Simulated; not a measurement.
# F10Rb, r2SCANh: a self-consistent calculation at fixed positions

Program: an electronic-structure code (development build), plane waves with its own PAW datasets. The system is an isolated atom, molecule or cluster in a periodic box.

## Input

Lengths are in Å, energies in eV and positions fractional. Keys for the starting density, mixing and convergence are left out.

```yaml
crystal:
  lattice:
    - [13.309238, 0.0, 0.0]
    - [0.0, 13.309238, 0.0]
    - [0.0, 0.0, 13.309238]
  atoms:
    - { symbol: F, position: [0.5, 0.5, 0.695808836] }
    - { symbol: Rb, position: [0.5, 0.5, 0.5] }
    - { symbol: F, position: [0.5, 0.5, 0.304191164] }
    - { symbol: F, position: [0.401812756, 0.266220847, 0.5] }
    - { symbol: F, position: [0.266220847, 0.401812756, 0.5] }
    - { symbol: F, position: [0.598187244, 0.266220847, 0.5] }
    - { symbol: F, position: [0.266220847, 0.598187244, 0.5] }
    - { symbol: F, position: [0.733779153, 0.401812756, 0.5] }
    - { symbol: F, position: [0.733779153, 0.598187244, 0.5] }
    - { symbol: F, position: [0.401812756, 0.733779153, 0.5] }
    - { symbol: F, position: [0.598187244, 0.733779153, 0.5] }
kpoints:
  mp_grid: { grid: [1, 1, 1], shift: [0, 0, 0] }
magnetization:
  spin_polarized: false
scf:
  occupations: { method: fermi_dirac, width: 0.0266 }
hamiltonian:
  pseudopotentials: { kind: paw }
  xc: r2scanh
basis:
  ecutwfc: 500
```

## Result

- Free energy: -11332.1392 eV per cell, -1030.1945 eV per atom (its zero depends on the PAW datasets)
- Valence electrons: 79
- k-points at the start of the run: 1
- Spin: not polarised

Electrons near each atom are the smooth valence density's integral over a sphere (radii in Å: F 0.96, Rb 1.40). The spheres may overlap, only waves up to 11 Å⁻¹ are summed, and the values aren't ionic charges.

| Atom | Electrons |
|---|---|
| F 1 | 6.36 |
| Rb 2 | 7.40 |
| F 3 | 6.36 |
| F 4 | 6.29 |
| F 5 | 6.29 |
| F 6 | 6.29 |
| F 7 | 6.29 |
| F 8 | 6.29 |
| F 9 | 6.29 |
| F 10 | 6.29 |
| F 11 | 6.29 |

Long-wave Fourier components of the smooth valence density, as its integral over the cell times exp(-iG·r), in electrons:

| h k l | d, Å | Re | Im |
|---|---|---|---|
| 0 0 1 | 13.309 | -68.2 | 0.00 |
| 0 1 0 | 13.309 | -47.5 | 0.00 |
| 1 0 0 | 13.309 | -47.5 | 0.00 |
| 0 1 1 | 9.411 | 37.4 | 0.00 |
| 0 1 -1 | 9.411 | 37.4 | 0.00 |
| 1 0 1 | 9.411 | 37.4 | 0.00 |
| 1 0 -1 | 9.411 | 37.4 | 0.00 |
| 1 1 0 | 9.411 | 26.1 | 0.00 |
| 1 -1 0 | 9.411 | 26.1 | 0.00 |
| 1 1 1 | 7.684 | -16.5 | 0.00 |
| 1 1 -1 | 7.684 | -16.5 | 0.00 |
| 1 -1 1 | 7.684 | -16.5 | 0.00 |
| 1 -1 -1 | 7.684 | -16.5 | 0.00 |
| 0 0 2 | 6.655 | 49.6 | 0.00 |

This state isn't known to be the ground state.
